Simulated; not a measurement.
# Sn2Hf2Pd2, r2SCAN: a self-consistent calculation at fixed positions

Program: an electronic-structure code (development build), plane waves with its own PAW datasets. The cell is strained, with displaced atoms. It was generated, and needn't be a real material.

## Input

Lengths are in Å, energies in eV and positions fractional. Keys for the starting density, mixing and convergence are left out.

```yaml
crystal:
  lattice:
    - [-3.153816, 6.3142, 3.15812]
    - [3.154363, 0.001576, 3.155516]
    - [3.156329, 3.158552, -0.000391]
  atoms:
    - { symbol: Sn, position: [0.259788, 0.758725, 0.516387] }
    - { symbol: Sn, position: [0.748147, 0.258452, 0.507748] }
    - { symbol: Hf, position: [0.993336, 0.986561, 0.017847] }
    - { symbol: Hf, position: [0.506562, 0.522853, 0.979376] }
    - { symbol: Pd, position: [0.12426, 0.384513, 0.250319] }
    - { symbol: Pd, position: [0.622718, 0.870673, 0.260068] }
kpoints:
  mp_grid: { grid: [3, 5, 5], shift: [0.5, 0.0, 0.5] }
magnetization:
  spin_polarized: false
scf:
  occupations: { method: fermi_dirac }
  lower_state_search: "off"
hamiltonian:
  pseudopotentials: { kind: paw }
  xc: r2scan
basis:
  ecutwfc: 500
```

## Result

- Free energy: -57519.3539 eV per cell, -9586.5590 eV per atom (its zero depends on the PAW datasets)
- Energy extrapolated to zero smearing: -57519.3510 eV per cell
- Valence electrons: 116
- k-points at the start of the run: 38
- Spin: not polarised

Electrons near each atom are the smooth valence density's integral over a sphere (radii in Å: Sn 1.40, Hf 1.40, Pd 1.40). The spheres may overlap, only waves up to 11 Å⁻¹ are summed, and the values aren't ionic charges.

| Atom | Electrons |
|---|---|
| Sn 1 | 12.46 |
| Sn 2 | 12.49 |
| Hf 3 | 23.88 |
| Hf 4 | 23.92 |
| Pd 5 | 17.63 |
| Pd 6 | 17.74 |

Long-wave Fourier components of the smooth valence density, as the integral over the cell of the density times exp(-iG·r), in electrons:

| h k l | d, Å | Re | Im |
|---|---|---|---|
| 1 0 0 | 7.290 | -1.03 | 1.87 |
| 1 0 1 | 3.808 | 1.75 | -3.80 |
| 0 1 1 | 3.806 | -0.30 | 0.04 |
| 0 1 0 | 3.806 | -0.70 | 5.37 |
| 0 0 1 | 3.646 | 18.7 | -24.9 |
| 1 1 1 | 3.645 | 21.0 | 28.8 |
| 2 0 0 | 3.645 | 20.2 | -25.7 |
| 1 -1 0 | 3.643 | 19.0 | 27.2 |
| 2 0 1 | 3.157 | 28.4 | -1.45 |
| 1 1 0 | 3.156 | 28.1 | -2.21 |
| 1 -1 -1 | 3.155 | 28.5 | 1.12 |
| 2 1 1 | 2.897 | 1.96 | 1.92 |
| 1 0 -1 | 2.897 | 0.79 | 4.95 |
| 2 -1 0 | 2.895 | 0.55 | -0.54 |

This state isn't known to be the ground state.
